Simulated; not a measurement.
# Co4BaAs2, PBE with spin-orbit coupling: a self-consistent calculation at fixed positions

Program: an electronic-structure code (development build), plane waves with its own PAW datasets. The cell is a known structure type with other elements put in, at an estimated volume. It was generated, and needn't be a real material.

## Input

Lengths are in Å, energies in eV and positions fractional. Keys for the starting density, mixing and convergence are left out.

```yaml
crystal:
  lattice:
    - [2.101366, 3.639671, 0.0]
    - [-2.101366, 3.639671, 0.0]
    - [0.0, -2.426448, 8.098081]
  atoms:
    - { symbol: Co, position: [0.1438, 0.1438, 0.4314], spin: 3, spin_axis: [-0.91124, 0.2858, 0.29659] }
    - { symbol: Co, position: [0.8562, 0.8562, 0.5686], spin: 3, spin_axis: [-0.91124, 0.2858, 0.29659] }
    - { symbol: Co, position: [0.4423, 0.4423, 0.3269], spin: 3, spin_axis: [-0.91124, 0.2858, 0.29659] }
    - { symbol: Co, position: [0.5577, 0.5577, 0.6731], spin: 3, spin_axis: [-0.91124, 0.2858, 0.29659] }
    - { symbol: Ba, position: [0.0, 0.0, 0.0] }
    - { symbol: As, position: [0.2436, 0.2436, 0.7308] }
    - { symbol: As, position: [0.7564, 0.7564, 0.2692] }
kpoints:
  mp_grid: { grid: [5, 5, 3], shift: [0.0, 0.0, 0.5] }
magnetization:
  noncollinear: true
  spin_orbit: true
scf:
  occupations: { method: fermi_dirac }
hamiltonian:
  pseudopotentials: { kind: paw_fr }
  xc: pbe
basis:
  ecutwfc: 420
```

## Result

- Free energy: -36174.0104 eV per cell, -5167.7158 eV per atom (its zero depends on the PAW datasets)
- Energy extrapolated to zero smearing: -36173.8522 eV per cell
- Valence electrons: 108
- k-points at the start of the run: 38
- Spin: spinor wavefunctions
- Total spin moment of the cell: about (-5.7, 1.4, 0.3) μB

Electrons near each atom are the smooth valence density's integral over a sphere (radii in Å: Co 1.39, Ba 1.40, As 1.40). The spheres may overlap, only waves up to 11 Å⁻¹ are summed, and the values aren't ionic charges. The spin moments are the program's own, under a smooth weight round each atom that overlaps its neighbours', so an atom can show some of a neighbour's spin and they needn't add up to the total.

| Atom | Electrons | Spin moment (x, y, z), μB |
|---|---|---|
| Co 1 | 16.64 | -1.49, 0.36, 0.08 |
| Co 2 | 16.64 | -1.49, 0.36, 0.08 |
| Co 3 | 16.66 | -1.31, 0.32, 0.07 |
| Co 4 | 16.66 | -1.31, 0.32, 0.07 |
| Ba 5 | 7.40 | 0.01, 0.00, 0.00 |
| As 6 | 14.31 | -0.03, 0.01, 0.00 |
| As 7 | 14.31 | -0.03, 0.01, 0.00 |

Long-wave Fourier components of the smooth valence density, as its integral over the cell times exp(-iG·r), in electrons:

| h k l | d, Å | Re | Im |
|---|---|---|---|
| 0 0 1 | 8.098 | -39.5 | 0.00 |
| 0 0 2 | 4.049 | -15.4 | 0.00 |
| 0 1 0 | 3.599 | -3.20 | 0.00 |
| 1 0 0 | 3.599 | -3.20 | 0.00 |
| 1 1 -1 | 3.599 | -3.20 | 0.00 |
| 0 1 -1 | 3.486 | -3.64 | 0.00 |
| 1 0 -1 | 3.486 | -3.64 | 0.00 |
| 1 1 0 | 3.486 | -3.64 | 0.00 |
| 0 1 1 | 3.122 | 4.28 | 0.00 |
| 1 0 1 | 3.122 | 4.28 | 0.00 |
| 1 1 -2 | 3.122 | 4.28 | 0.00 |
| 0 1 -2 | 2.913 | 8.28 | 0.00 |
| 1 0 -2 | 2.913 | 8.28 | 0.00 |
| 1 1 1 | 2.913 | 8.28 | 0.00 |

This state isn't known to be the ground state.
